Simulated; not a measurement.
# Re2, PBE: a self-consistent calculation at fixed positions

Program: an electronic-structure code (development build), plane waves with its own PAW datasets. The system is an isolated atom, molecule or cluster in a periodic box.

## Input

Lengths are in Å, energies in eV and positions fractional. Keys for the starting density, mixing and convergence are left out.

```yaml
crystal:
  lattice:
    - [11.28427, 0.0, 0.0]
    - [0.0, 8.0439, 0.0]
    - [0.0, 0.0, 9.944178]
  atoms:
    - { symbol: Re, position: [0.743541, 0.694357, 0.879958] }
    - { symbol: Re, position: [0.955649, 0.761947, 0.999114] }
kpoints:
  mp_grid: { grid: [1, 1, 1], shift: [0.0, 0.0, 0.0] }
magnetization:
  spin_polarized: false
scf:
  occupations: { method: fermi_dirac }
  lower_state_search: "off"
hamiltonian:
  pseudopotentials: { kind: paw }
  xc: pbe
basis:
  ecutwfc: 420
```

## Result

- Free energy: -21719.9765 eV per cell, -10859.9882 eV per atom (its zero depends on the PAW datasets)
- Energy extrapolated to zero smearing: -21719.7666 eV per cell
- Valence electrons: 30
- k-points at the start of the run: 1
- Spin: not polarised

Electrons near each atom are the smooth valence density's integral over a sphere (radii in Å: Re 1.40). The spheres may overlap, only waves up to 11 Å⁻¹ are summed, and the values aren't ionic charges.

| Atom | Electrons |
|---|---|
| Re 1 | 13.00 |
| Re 2 | 13.00 |

Long-wave Fourier components of the smooth valence density, as its integral over the cell times exp(-iG·r), in electrons:

| h k l | d, Å | Re | Im |
|---|---|---|---|
| 1 0 0 | 11.284 | 13.2 | 18.3 |
| 0 0 1 | 9.944 | 24.3 | 9.70 |
| 0 1 0 | 8.044 | -3.62 | 26.2 |
| 1 0 1 | 7.461 | 3.38 | 13.5 |
| 1 0 -1 | 7.461 | 21.6 | 13.7 |
| 1 1 0 | 6.550 | -14.8 | 7.86 |
| 1 -1 0 | 6.550 | 16.8 | -16.1 |
| 0 1 1 | 6.254 | -10.5 | 18.5 |
| 0 1 -1 | 6.254 | 6.02 | 24.3 |
| 2 0 0 | 5.642 | -1.97 | 5.95 |
| 1 1 1 | 5.470 | -7.99 | 0.87 |
| 1 1 -1 | 5.470 | -13.8 | 16.3 |
| 1 -1 1 | 5.470 | 15.4 | -6.22 |
| 1 -1 -1 | 5.470 | 10.0 | -21.9 |

This state isn't known to be the ground state.
